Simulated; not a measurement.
# SrGe2Cd2, r2SCAN: a self-consistent calculation at fixed positions

Program: an electronic-structure code (development build), plane waves with its own PAW datasets. The cell is strained, with displaced atoms. It was generated, and needn't be a real material.

## Input

Lengths are in Å, energies in eV and positions fractional. Keys for the starting density, mixing and convergence are left out.

```yaml
crystal:
  lattice:
    - [0.086618, 4.522666, -0.031115]
    - [4.481904, 0.086618, -0.031275]
    - [2.324144, 2.34432, -5.457919]
  atoms:
    - { symbol: Sr, position: [0.004838, 0.988701, 0.016348] }
    - { symbol: Ge, position: [0.42049, 0.382627, 0.192685] }
    - { symbol: Ge, position: [0.593623, 0.635743, 0.778722] }
    - { symbol: Cd, position: [0.723647, 0.264611, 0.495597] }
    - { symbol: Cd, position: [0.211511, 0.780664, 0.499047] }
kpoints:
  mp_grid: { grid: [4, 5, 4], shift: [0.5, 0.5, 0.5] }
magnetization:
  spin_polarized: false
scf:
  occupations: { method: fermi_dirac }
  lower_state_search: "off"
hamiltonian:
  pseudopotentials: { kind: paw }
  xc: r2scan
basis:
  ecutwfc: 500
```

## Result

- Free energy: -28698.5516 eV per cell, -5739.7103 eV per atom (its zero depends on the PAW datasets)
- Energy extrapolated to zero smearing: -28698.5325 eV per cell
- Valence electrons: 78
- k-points at the start of the run: 40
- Spin: not polarised

Electrons near each atom are the smooth valence density's integral over a sphere (radii in Å: Sr 1.40, Ge 1.40, Cd 1.40). The spheres may overlap, only waves up to 11 Å⁻¹ are summed, and the values aren't ionic charges.

| Atom | Electrons |
|---|---|
| Sr 1 | 8.04 |
| Ge 2 | 13.17 |
| Ge 3 | 13.18 |
| Cd 4 | 18.87 |
| Cd 5 | 18.88 |

Long-wave Fourier components of the smooth valence density, as its integral over the cell times exp(-iG·r), in electrons:

| h k l | d, Å | Re | Im |
|---|---|---|---|
| 0 0 1 | 5.426 | -20.9 | -0.80 |
| 1 0 1 | 4.193 | -11.1 | -1.80 |
| 0 1 1 | 4.161 | -15.5 | -0.58 |
| 1 0 0 | 4.152 | -11.9 | 0.90 |
| 0 1 0 | 4.120 | -8.01 | 1.14 |
| 1 1 1 | 3.244 | -3.01 | -2.78 |
| 1 -1 0 | 3.122 | -2.02 | -9.59 |
| 1 0 2 | 2.843 | 13.4 | 0.30 |
| 0 1 2 | 2.833 | 10.5 | -0.25 |
| 1 1 2 | 2.809 | 35.4 | 2.20 |
| 1 0 -1 | 2.805 | 8.02 | -0.60 |
| 0 1 -1 | 2.795 | 12.5 | -0.50 |
| 1 1 0 | 2.760 | 33.7 | 1.29 |
| 0 0 2 | 2.713 | 13.4 | -2.82 |

This state isn't known to be the ground state.
